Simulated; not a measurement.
# VF3K, B3LYP5: a self-consistent calculation at fixed positions

Program: an electronic-structure code (development build), plane waves with its own PAW datasets. The cell is strained, with displaced atoms. It was generated, and needn't be a real material.

## Input

Lengths are in Å, energies in eV and positions fractional. Keys for the starting density, mixing and convergence are left out.

```yaml
crystal:
  lattice:
    - [4.136749, 0.009428, 0.005016]
    - [0.009428, 4.129905, -0.00556]
    - [0.005016, -0.00556, 4.137515]
  atoms:
    - { symbol: V, position: [0.444623, 0.534675, 0.436217], spin: 2.0 }
    - { symbol: F, position: [0.450459, 0.554063, 0.017893] }
    - { symbol: F, position: [0.99389, 0.452338, 0.436708] }
    - { symbol: F, position: [0.612035, 0.047728, 0.514861] }
    - { symbol: K, position: [0.004854, 0.035895, 0.045011] }
kpoints:
  mp_grid: { grid: [4, 4, 4], shift: [0, 0, 0] }
magnetization:
  spin_polarized: true
scf:
  occupations: { method: fermi_dirac }
hamiltonian:
  pseudopotentials: { kind: paw }
  xc: b3lyp5
basis:
  ecutwfc: 420
```

## Result

- Free energy: -6891.7237 eV per cell, -1378.3447 eV per atom (its zero depends on the PAW datasets)
- Energy extrapolated to zero smearing: -6891.7237 eV per cell
- Valence electrons: 43
- k-points at the start of the run: 36
- Spin: collinear
- Total spin moment of the cell: about 3.0 μB

Electrons near each atom are the smooth valence density's integral over a sphere (radii in Å: V 1.40, F 0.96, K 1.40). The spheres may overlap, only waves up to 11 Å⁻¹ are summed, and the values aren't ionic charges. The spin moments are the program's own, from other spheres that don't overlap.

| Atom | Electrons | Spin moment, μB |
|---|---|---|
| V 1 | 12.84 | 1.91 |
| F 2 | 6.85 | 0.06 |
| F 3 | 6.81 | 0.04 |
| F 4 | 6.74 | 0.02 |
| K 5 | 7.89 | 0.00 |

Long-wave Fourier components of the smooth valence density, as its integral over the cell times exp(-iG·r), in electrons:

| h k l | d, Å | Re | Im |
|---|---|---|---|
| 0 0 1 | 4.138 | -8.88 | -8.20 |
| 1 0 0 | 4.137 | -7.46 | -1.20 |
| 0 1 0 | 4.130 | -9.42 | -0.89 |
| 1 1 0 | 2.929 | 10.4 | 2.51 |
| 1 0 1 | 2.929 | 4.23 | -3.22 |
| 0 1 -1 | 2.927 | 6.44 | -2.73 |
| 1 0 -1 | 2.922 | 7.42 | -2.66 |
| 0 1 1 | 2.919 | 6.65 | 7.13 |
| 1 -1 0 | 2.916 | 5.81 | 12.3 |
| 1 1 -1 | 2.391 | 9.53 | -1.65 |
| 1 1 1 | 2.391 | 7.76 | -7.36 |
| 1 -1 1 | 2.388 | 12.9 | -5.39 |
| 1 -1 -1 | 2.380 | 8.23 | -0.45 |
| 0 0 2 | 2.069 | 18.0 | 3.94 |

This state isn't known to be the ground state. A hybrid can settle in a wrong state on a partly filled d or f shell, so these values are doubtful.
